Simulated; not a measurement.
# Mn2C2O6, r2SCAN: a self-consistent calculation at fixed positions

Program: an electronic-structure code (development build), plane waves with its own PAW datasets. The cell is strained, with displaced atoms. It was generated, and needn't be a real material.

## Input

Lengths are in Å, energies in eV and positions fractional. Keys for the starting density, mixing and convergence are left out.

```yaml
crystal:
  lattice:
    - [4.795174, 0.057254, 0.011524]
    - [-2.348004, 4.178512, 0.006668]
    - [-0.020467, -2.789077, 5.307333]
  atoms:
    - { symbol: Mn, position: [0.970408, 0.011374, 0.017526] }
    - { symbol: Mn, position: [0.529938, 0.988799, 0.519348] }
    - { symbol: C, position: [0.24316, 0.493012, 0.766934] }
    - { symbol: C, position: [0.748474, 0.50321, 0.244745] }
    - { symbol: O, position: [0.501887, 0.530434, 0.769945] }
    - { symbol: O, position: [0.249633, 0.756146, 0.744998] }
    - { symbol: O, position: [0.961508, 0.243178, 0.750133] }
    - { symbol: O, position: [0.454054, 0.460622, 0.24063] }
    - { symbol: O, position: [0.747157, 0.230692, 0.239698] }
    - { symbol: O, position: [0.000539, 0.759511, 0.236365] }
kpoints:
  mp_grid: { grid: [5, 5, 4], shift: [0.0, 0.5, 0.5] }
magnetization:
  spin_polarized: false
scf:
  occupations: { method: fermi_dirac }
  lower_state_search: "off"
hamiltonian:
  pseudopotentials: { kind: paw }
  xc: r2scan
basis:
  ecutwfc: 500
```

## Result

- Free energy: -11715.4223 eV per cell, -1171.5422 eV per atom (its zero depends on the PAW datasets)
- Energy extrapolated to zero smearing: -11715.1982 eV per cell
- Valence electrons: 74
- k-points at the start of the run: 50
- Spin: not polarised

Electrons near each atom are the smooth valence density's integral over a sphere (radii in Å: Mn 1.40, C 1.06, O 0.95). The spheres may overlap, only waves up to 11 Å⁻¹ are summed, and the values aren't ionic charges.

| Atom | Electrons |
|---|---|
| Mn 1 | 14.18 |
| Mn 2 | 14.07 |
| C 3 | 6.48 |
| C 4 | 5.85 |
| O 5 | 6.16 |
| O 6 | 5.95 |
| O 7 | 6.02 |
| O 8 | 5.91 |
| O 9 | 5.98 |
| O 10 | 5.97 |

Long-wave Fourier components of the smooth valence density, as its integral over the cell times exp(-iG·r), in electrons:

| h k l | d, Å | Re | Im |
|---|---|---|---|
| 0 0 1 | 5.316 | 2.12 | 0.15 |
| 1 0 0 | 4.076 | 0.06 | 4.22 |
| 0 1 -1 | 4.061 | 1.10 | -1.33 |
| 1 -1 0 | 3.991 | -0.73 | 7.41 |
| 0 1 0 | 3.729 | 9.72 | -0.29 |
| 1 0 -1 | 3.711 | 9.86 | 2.89 |
| 1 -1 1 | 3.664 | 8.21 | -4.17 |
| 1 0 1 | 2.904 | 29.5 | -2.20 |
| 0 1 -2 | 2.885 | 30.3 | 5.88 |
| 1 -1 -1 | 2.864 | 32.2 | 3.41 |
| 0 0 2 | 2.658 | -9.11 | -5.17 |
| 0 1 1 | 2.549 | -2.65 | -1.68 |
| 1 0 -2 | 2.533 | -1.43 | 4.55 |
| 1 -1 2 | 2.524 | 0.58 | 5.01 |

This state isn't known to be the ground state.
